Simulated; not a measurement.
# Co6MgP4, PBE: a self-consistent calculation at fixed positions

Program: an electronic-structure code (development build), plane waves with its own PAW datasets. The cell matches entry 1531398 of the Crystallography Open Database, at 1.032 times its volume per atom.

## Input

Lengths are in Å, energies in eV and positions fractional. Keys for the starting density, mixing and convergence are left out.

```yaml
crystal:
  lattice:
    - [3.339824, 5.784743, 0.0]
    - [-3.339824, 5.784743, 0.0]
    - [0.0, 0.0, 3.416131]
  atoms:
    - { symbol: Co, position: [0.5355, 0.929, 0.0] }
    - { symbol: Co, position: [0.929, 0.5355, 0.0] }
    - { symbol: Co, position: [0.5355, 0.5355, 0.0] }
    - { symbol: Co, position: [0.1996, 0.6008, 0.5] }
    - { symbol: Co, position: [0.6008, 0.1996, 0.5] }
    - { symbol: Co, position: [0.1996, 0.1996, 0.5] }
    - { symbol: Mg, position: [0.0, 0.0, 0.0] }
    - { symbol: P, position: [0.8151, 0.3698, 0.5] }
    - { symbol: P, position: [0.3698, 0.8151, 0.5] }
    - { symbol: P, position: [0.8151, 0.8151, 0.5] }
    - { symbol: P, position: [0.3333, 0.3334, 0.0] }
kpoints:
  mp_grid: { grid: [3, 3, 5], shift: [0.0, 0.0, 0.5] }
magnetization:
  spin_polarized: false
scf:
  occupations: { method: fermi_dirac }
  lower_state_search: "off"
hamiltonian:
  pseudopotentials: { kind: paw }
  xc: pbe
basis:
  ecutwfc: 420
```

## Result

- Free energy: -35710.3630 eV per cell, -3246.3966 eV per atom (its zero depends on the PAW datasets)
- Energy extrapolated to zero smearing: -35710.2364 eV per cell
- Valence electrons: 132
- k-points at the start of the run: 12
- Spin: not polarised

Electrons near each atom are the smooth valence density's integral over a sphere (radii in Å: Co 1.39, Mg 1.40, P 1.39). The spheres may overlap, only waves up to 11 Å⁻¹ are summed, and the values aren't ionic charges.

| Atom | Electrons |
|---|---|
| Co 1 | 17.13 |
| Co 2 | 17.13 |
| Co 3 | 17.13 |
| Co 4 | 17.24 |
| Co 5 | 17.24 |
| Co 6 | 17.24 |
| Mg 7 | 8.96 |
| P 8 | 5.04 |
| P 9 | 5.04 |
| P 10 | 5.04 |
| P 11 | 5.29 |

Long-wave Fourier components of the smooth valence density, as its integral over the cell times exp(-iG·r), in electrons:

| h k l | d, Å | Re | Im |
|---|---|---|---|
| 0 1 0 | 5.785 | -11.8 | -5.84 |
| 1 1 0 | 5.785 | -11.8 | 5.84 |
| 1 0 0 | 5.785 | -11.8 | -5.84 |
| 0 0 1 | 3.416 | 2.93 | 0.00 |
| 1 2 0 | 3.340 | -8.26 | 0.00 |
| 1 -1 0 | 3.340 | -8.26 | 0.00 |
| 2 1 0 | 3.340 | -8.26 | 0.00 |
| 0 1 1 | 2.942 | -4.92 | 24.0 |
| 0 1 -1 | 2.942 | -4.92 | 24.0 |
| 1 0 1 | 2.942 | -4.92 | 24.0 |
| 1 0 -1 | 2.942 | -4.92 | 24.0 |
| 1 1 1 | 2.942 | -4.92 | -24.0 |
| 1 1 -1 | 2.942 | -4.92 | -24.0 |
| 0 2 0 | 2.892 | 17.6 | -22.2 |

This state isn't known to be the ground state.
